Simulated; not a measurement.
# ZnCsAu2Te2, LDA with spin-orbit coupling: a self-consistent calculation at fixed positions

Program: an electronic-structure code (development build), plane waves with its own PAW datasets. The cell is a crystal's, with a point defect. It was generated, and needn't be a real material.

## Input

Lengths are in Å, energies in eV and positions fractional. Keys for the starting density, mixing and convergence are left out.

```yaml
crystal:
  lattice:
    - [6.068096, 0.039866, -0.057037]
    - [0.034192, 5.02785, -0.099122]
    - [-0.065862, -0.133453, 6.705345]
  atoms:
    - { symbol: Zn, position: [0.260842, 0.468653, 0.704122] }
    - { symbol: Cs, position: [0.760029, 0.492687, 0.272743] }
    - { symbol: Au, position: [0.010745, 0.936262, 0.007942] }
    - { symbol: Au, position: [0.539123, 0.033484, 0.003839] }
    - { symbol: Te, position: [0.235224, 0.981381, 0.299523] }
    - { symbol: Te, position: [0.749121, 0.019259, 0.71536] }
kpoints:
  mp_grid: { grid: [3, 4, 3], shift: [0.0, 0.5, 0.0] }
magnetization:
  noncollinear: true
  spin_orbit: true
scf:
  occupations: { method: fermi_dirac }
hamiltonian:
  pseudopotentials: { kind: paw_fr }
  xc: lda
basis:
  ecutwfc: 420
```

## Result

- Free energy: -48216.0395 eV per cell, -8036.0066 eV per atom (its zero depends on the PAW datasets)
- Energy extrapolated to zero smearing: -48215.9864 eV per cell
- Valence electrons: 91
- k-points at the start of the run: 18
- Spin: spinor wavefunctions, with every site's spin moment under 0.01 μB

Electrons near each atom are the smooth valence density's integral over a sphere (radii in Å: Zn 1.40, Cs 1.40, Au 1.40, Te 1.40). The spheres may overlap, only waves up to 11 Å⁻¹ are summed, and the values aren't ionic charges.

| Atom | Electrons |
|---|---|
| Zn 1 | 10.76 |
| Cs 2 | 6.70 |
| Au 3 | 18.05 |
| Au 4 | 18.00 |
| Te 5 | 14.26 |
| Te 6 | 14.34 |

Long-wave Fourier components of the smooth valence density, as its integral over the cell times exp(-iG·r), in electrons:

| h k l | d, Å | Re | Im |
|---|---|---|---|
| 0 0 1 | 6.700 | 22.7 | 2.70 |
| 1 0 0 | 6.067 | 1.35 | -1.19 |
| 0 1 0 | 5.025 | 39.7 | 0.53 |
| 1 0 -1 | 4.540 | 9.12 | 8.43 |
| 1 0 1 | 4.456 | -8.61 | 3.32 |
| 0 1 -1 | 4.098 | 20.3 | 8.16 |
| 0 1 1 | 3.946 | 28.7 | -2.18 |
| 1 1 0 | 3.894 | 3.05 | 15.8 |
| 1 -1 0 | 3.846 | -1.22 | -1.18 |
| 1 1 -1 | 3.431 | 31.7 | 11.2 |
| 1 -1 1 | 3.362 | -33.4 | -4.98 |
| 0 0 2 | 3.350 | -3.18 | -4.09 |
| 1 -1 -1 | 3.309 | 29.8 | -7.54 |
| 1 1 1 | 3.306 | -30.8 | 6.39 |

This state isn't known to be the ground state.
